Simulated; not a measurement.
# Ge2Co2Sn2, PBEsol: a self-consistent calculation at fixed positions

Program: an electronic-structure code (development build), plane waves with its own PAW datasets. The cell is a known structure type with other elements put in, at an estimated volume. It was generated, and needn't be a real material.

## Input

Lengths are in Å, energies in eV and positions fractional. Keys for the starting density, mixing and convergence are left out.

```yaml
crystal:
  lattice:
    - [4.44805912, 0.0, 0.0]
    - [-2.22402956, 3.85213692, 0.0]
    - [0.0, 0.0, 5.59268419]
  atoms:
    - { symbol: Ge, position: [0.3333, 0.6667, 0.75] }
    - { symbol: Ge, position: [0.6666, 0.3333, 0.25] }
    - { symbol: Co, position: [0.3333, 0.6667, 0.25] }
    - { symbol: Co, position: [0.6666, 0.3333, 0.75] }
    - { symbol: Sn, position: [0.0, 0.0, 0.0] }
    - { symbol: Sn, position: [0.0, 0.0, 0.5] }
kpoints:
  mp_grid: { grid: [5, 5, 3], shift: [0.0, 0.0, 0.5] }
magnetization:
  spin_polarized: false
scf:
  occupations: { method: fermi_dirac }
hamiltonian:
  pseudopotentials: { kind: paw }
  xc: pbesol
basis:
  ecutwfc: 420
```

## Result

- Free energy: -30590.2131 eV per cell, -5098.3689 eV per atom (its zero depends on the PAW datasets)
- Energy extrapolated to zero smearing: -30590.1133 eV per cell
- Valence electrons: 90
- k-points at the start of the run: 18
- Spin: not polarised

Electrons near each atom are the smooth valence density's integral over a sphere (radii in Å: Ge 1.40, Co 1.39, Sn 1.40). The spheres may overlap, only waves up to 11 Å⁻¹ are summed, and the values aren't ionic charges.

| Atom | Electrons |
|---|---|
| Ge 1 | 13.07 |
| Ge 2 | 13.07 |
| Co 3 | 16.67 |
| Co 4 | 16.67 |
| Sn 5 | 12.37 |
| Sn 6 | 12.37 |

Long-wave Fourier components of the smooth valence density, as its integral over the cell times exp(-iG·r), in electrons:

| h k l | d, Å | Re | Im |
|---|---|---|---|
| 0 1 0 | 3.852 | -5.44 | 0.00 |
| 1 0 0 | 3.852 | -5.45 | -0.01 |
| 1 -1 0 | 3.852 | -5.45 | -0.01 |
| 0 1 1 | 3.172 | 5.26 | 0.00 |
| 0 1 -1 | 3.172 | -5.26 | 0.00 |
| 1 0 1 | 3.172 | -5.26 | 0.00 |
| 1 0 -1 | 3.172 | 5.26 | 0.00 |
| 1 -1 1 | 3.172 | 5.26 | 0.00 |
| 1 -1 -1 | 3.172 | -5.26 | 0.00 |
| 0 0 2 | 2.796 | -27.6 | 0.00 |
| 0 1 2 | 2.263 | 30.8 | 0.00 |
| 0 1 -2 | 2.263 | 30.8 | 0.00 |
| 1 0 2 | 2.263 | 30.8 | 0.01 |
| 1 0 -2 | 2.263 | 30.8 | 0.01 |

This state isn't known to be the ground state.
